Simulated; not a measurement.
# LiIrF6, PBEsol: a self-consistent calculation at fixed positions

Program: an electronic-structure code (development build), plane waves with its own PAW datasets. The cell is disordered. It was generated, and needn't be a real material.

## Input

Lengths are in Å, energies in eV and positions fractional. Keys for the starting density, mixing and convergence are left out.

```yaml
crystal:
  lattice:
    - [4.111846, -0.491992, 0.135636]
    - [0.439443, 5.280413, 1.133099]
    - [0.964908, 0.020875, 4.788723]
  atoms:
    - { symbol: Li, position: [0.428828, 0.378012, 0.5368] }
    - { symbol: Ir, position: [0.654811, 0.835558, 0.040528] }
    - { symbol: F, position: [0.245667, 0.822543, 0.709435] }
    - { symbol: F, position: [0.976534, 0.90703, 0.419368] }
    - { symbol: F, position: [0.136001, 0.15616, 0.044615] }
    - { symbol: F, position: [0.905107, 0.179031, 0.61073] }
    - { symbol: F, position: [0.899139, 0.568717, 0.673758] }
    - { symbol: F, position: [0.667773, 0.318208, 0.022989] }
kpoints:
  mp_grid: { grid: [5, 4, 4], shift: [0.5, 0.5, 0.5] }
magnetization:
  spin_polarized: false
scf:
  occupations: { method: fermi_dirac }
  lower_state_search: "off"
hamiltonian:
  pseudopotentials: { kind: paw }
  xc: pbesol
basis:
  ecutwfc: 420
```

## Result

- Free energy: -16787.1273 eV per cell, -2098.3909 eV per atom (its zero depends on the PAW datasets)
- Energy extrapolated to zero smearing: -16786.8942 eV per cell
- Valence electrons: 62
- k-points at the start of the run: 40
- Spin: not polarised

Electrons near each atom are the smooth valence density's integral over a sphere (radii in Å: Li 1.40, Ir 1.40, F 0.96). The spheres may overlap, only waves up to 11 Å⁻¹ are summed, and the values aren't ionic charges.

| Atom | Electrons |
|---|---|
| Li 1 | 2.33 |
| Ir 2 | 14.97 |
| F 3 | 6.50 |
| F 4 | 6.43 |
| F 5 | 6.47 |
| F 6 | 6.52 |
| F 7 | 6.47 |
| F 8 | 6.47 |

Long-wave Fourier components of the smooth valence density, as the integral over the cell of the density times exp(-iG·r), in electrons:

| h k l | d, Å | Re | Im |
|---|---|---|---|
| 0 1 0 | 5.261 | 11.5 | 5.13 |
| 0 0 1 | 4.620 | 8.06 | 7.29 |
| 1 0 0 | 4.020 | 8.29 | 11.6 |
| 0 1 1 | 3.971 | 1.96 | -5.56 |
| 1 0 1 | 3.474 | -11.3 | 12.1 |
| 1 -1 0 | 3.332 | 5.03 | 0.93 |
| 0 1 -1 | 3.123 | 4.55 | 4.06 |
| 1 1 0 | 3.072 | 2.95 | -6.29 |
| 1 1 1 | 3.052 | -7.37 | -3.25 |
| 1 -1 1 | 2.767 | 6.63 | -5.33 |
| 1 0 -1 | 2.726 | -14.6 | 1.15 |
| 1 -1 -1 | 2.643 | -0.78 | 15.8 |
| 0 2 0 | 2.630 | -10.2 | 9.20 |
| 0 2 1 | 2.563 | -3.83 | 3.64 |

This state isn't known to be the ground state.
